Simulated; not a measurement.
# SmO6MoLi2, r2SCAN: a self-consistent calculation at fixed positions

Program: an electronic-structure code (development build), plane waves with its own PAW datasets. The cell is a known structure type with other elements put in, at an estimated volume. It was generated, and needn't be a real material.

## Input

Lengths are in Å, energies in eV and positions fractional. Keys for the starting density, mixing and convergence are left out.

```yaml
crystal:
  lattice:
    - [0.0, 5.32393223, 0.0]
    - [5.32393223, 0.0, 0.0]
    - [2.66196561, 2.66196561, -3.77783768]
  atoms:
    - { symbol: Sm, position: [0.5, 0.5, 0.0] }
    - { symbol: O, position: [0.232, 0.232, 0.536] }
    - { symbol: O, position: [0.768, 0.768, 0.464] }
    - { symbol: Mo, position: [0.0, 0.0, 0.0] }
    - { symbol: Li, position: [0.75, 0.25, 0.5] }
    - { symbol: Li, position: [0.25, 0.75, 0.5] }
    - { symbol: O, position: [0.2341, 0.2341, 0.0] }
    - { symbol: O, position: [0.2341, 0.7659, 0.0] }
    - { symbol: O, position: [0.7659, 0.7659, 0.0] }
    - { symbol: O, position: [0.7659, 0.2341, 0.0] }
kpoints:
  mp_grid: { grid: [4, 4, 5], shift: [0.5, 0.5, 0.0] }
magnetization:
  spin_polarized: true
scf:
  occupations: { method: cold, width: 0.0357 }
hamiltonian:
  pseudopotentials: { kind: paw }
  xc: r2scan
basis:
  ecutwfc: 500
```

## Result

- Free energy: -17048.5243 eV per cell, -1704.8524 eV per atom (its zero depends on the PAW datasets)
- Energy extrapolated to zero smearing: -17048.5243 eV per cell
- Valence electrons: 72
- k-points at the start of the run: 40 (the crystal's symmetry wasn't imposed)
- Spin: collinear
- Total spin moment of the cell: about 4.0 μB

Electrons near each atom are the smooth valence density's integral over a sphere (radii in Å: Sm 1.40, O 0.95, Mo 1.40, Li 1.40). The spheres may overlap, only waves up to 11 Å⁻¹ are summed, and the values aren't ionic charges. The spin moments are the program's own, from other spheres that don't overlap.

| Atom | Electrons | Spin moment, μB |
|---|---|---|
| Sm 1 | 14.87 | 4.01 |
| O 2 | 5.97 | -0.04 |
| O 3 | 5.97 | -0.04 |
| Mo 4 | 15.90 | 0.00 |
| Li 5 | 2.34 | 0.00 |
| Li 6 | 2.34 | 0.00 |
| O 7 | 5.97 | -0.04 |
| O 8 | 5.97 | -0.04 |
| O 9 | 5.97 | -0.04 |
| O 10 | 5.97 | -0.04 |

Long-wave Fourier components of the smooth valence density, as its integral over the cell times exp(-iG·r), in electrons:

| h k l | d, Å | Re | Im |
|---|---|---|---|
| 0 1 0 | 4.352 | 1.81 | 0.00 |
| 1 0 0 | 4.352 | 1.81 | 0.00 |
| 0 1 1 | 4.352 | 1.81 | 0.00 |
| 1 0 1 | 4.352 | 1.82 | 0.00 |
| 0 0 1 | 3.778 | 26.0 | 0.00 |
| 1 -1 0 | 3.765 | 25.9 | 0.00 |
| 1 1 1 | 3.765 | 25.9 | 0.00 |
| 1 1 0 | 2.667 | 9.49 | 0.00 |
| 1 -1 1 | 2.667 | 9.47 | 0.00 |
| 1 -1 -1 | 2.667 | 9.49 | 0.00 |
| 1 1 2 | 2.667 | 9.47 | 0.00 |
| 0 2 1 | 2.662 | 9.41 | 0.00 |
| 2 0 1 | 2.662 | 9.42 | 0.00 |
| 0 1 -1 | 2.277 | -1.80 | 0.00 |

This state isn't known to be the ground state. An open f shell has many self-consistent states, and a run often ends in a higher one.
